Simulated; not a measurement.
# SnS4Cu2Zn, r2SCAN: a self-consistent calculation at fixed positions

Program: an electronic-structure code (development build), plane waves with its own PAW datasets. The cell is a known structure type with other elements put in, then strained and with its atoms displaced. It was generated, and needn't be a real material.

## Input

Lengths are in Å, energies in eV and positions fractional. Keys for the starting density, mixing and convergence are left out.

```yaml
crystal:
  lattice:
    - [-0.008183, 5.465883, -0.052356]
    - [5.409723, -0.008183, 0.085182]
    - [2.615877, 2.781028, -5.404026]
  atoms:
    - { symbol: Sn, position: [0.511042, 0.4957, 0.995948] }
    - { symbol: S, position: [0.597615, 0.628617, 0.269238] }
    - { symbol: S, position: [0.336152, 0.866554, 0.767846] }
    - { symbol: S, position: [0.093975, 0.106603, 0.275803] }
    - { symbol: S, position: [0.890016, 0.371908, 0.739414] }
    - { symbol: Cu, position: [0.745528, 0.227185, 0.506084] }
    - { symbol: Cu, position: [0.289059, 0.764141, 0.484467] }
    - { symbol: Zn, position: [0.002142, 0.032633, 0.001205] }
kpoints:
  mp_grid: { grid: [4, 4, 4], shift: [0.0, 0.0, 0.0] }
magnetization:
  spin_polarized: false
scf:
  occupations: { method: fermi_dirac }
  lower_state_search: "off"
hamiltonian:
  pseudopotentials: { kind: paw }
  xc: r2scan
basis:
  ecutwfc: 500
```

## Result

- Free energy: -26253.9998 eV per cell, -3281.7500 eV per atom (its zero depends on the PAW datasets)
- Energy extrapolated to zero smearing: -26253.9970 eV per cell
- Valence electrons: 88
- k-points at the start of the run: 36
- Spin: not polarised

Electrons near each atom are the smooth valence density's integral over a sphere (radii in Å: Sn 1.40, S 1.32, Cu 1.40, Zn 1.40). The spheres may overlap, only waves up to 11 Å⁻¹ are summed, and the values aren't ionic charges.

| Atom | Electrons |
|---|---|
| Sn 1 | 12.34 |
| S 2 | 5.61 |
| S 3 | 5.47 |
| S 4 | 5.52 |
| S 5 | 5.48 |
| Cu 6 | 18.66 |
| Cu 7 | 18.92 |
| Zn 8 | 11.50 |

Long-wave Fourier components of the smooth valence density, as its integral over the cell times exp(-iG·r), in electrons:

| h k l | d, Å | Re | Im |
|---|---|---|---|
| 0 0 1 | 5.418 | -13.8 | -0.82 |
| 1 0 1 | 4.918 | 2.07 | 0.65 |
| 0 1 0 | 4.900 | 3.34 | -1.69 |
| 1 0 0 | 4.843 | -4.06 | 0.23 |
| 0 1 1 | 4.779 | -1.76 | -2.63 |
| 1 -1 0 | 3.849 | -13.0 | 5.95 |
| 1 1 1 | 3.839 | -12.7 | -0.66 |
| 1 -1 1 | 3.192 | 46.8 | -13.9 |
| 1 1 0 | 3.146 | 47.4 | -15.7 |
| 1 1 2 | 3.119 | 46.1 | 8.69 |
| 1 -1 -1 | 3.086 | 43.7 | 6.50 |
| 0 1 -1 | 3.048 | -5.25 | -0.97 |
| 1 0 2 | 3.040 | 0.44 | -0.01 |
| 1 0 -1 | 2.987 | 5.37 | -1.06 |

This state isn't known to be the ground state.
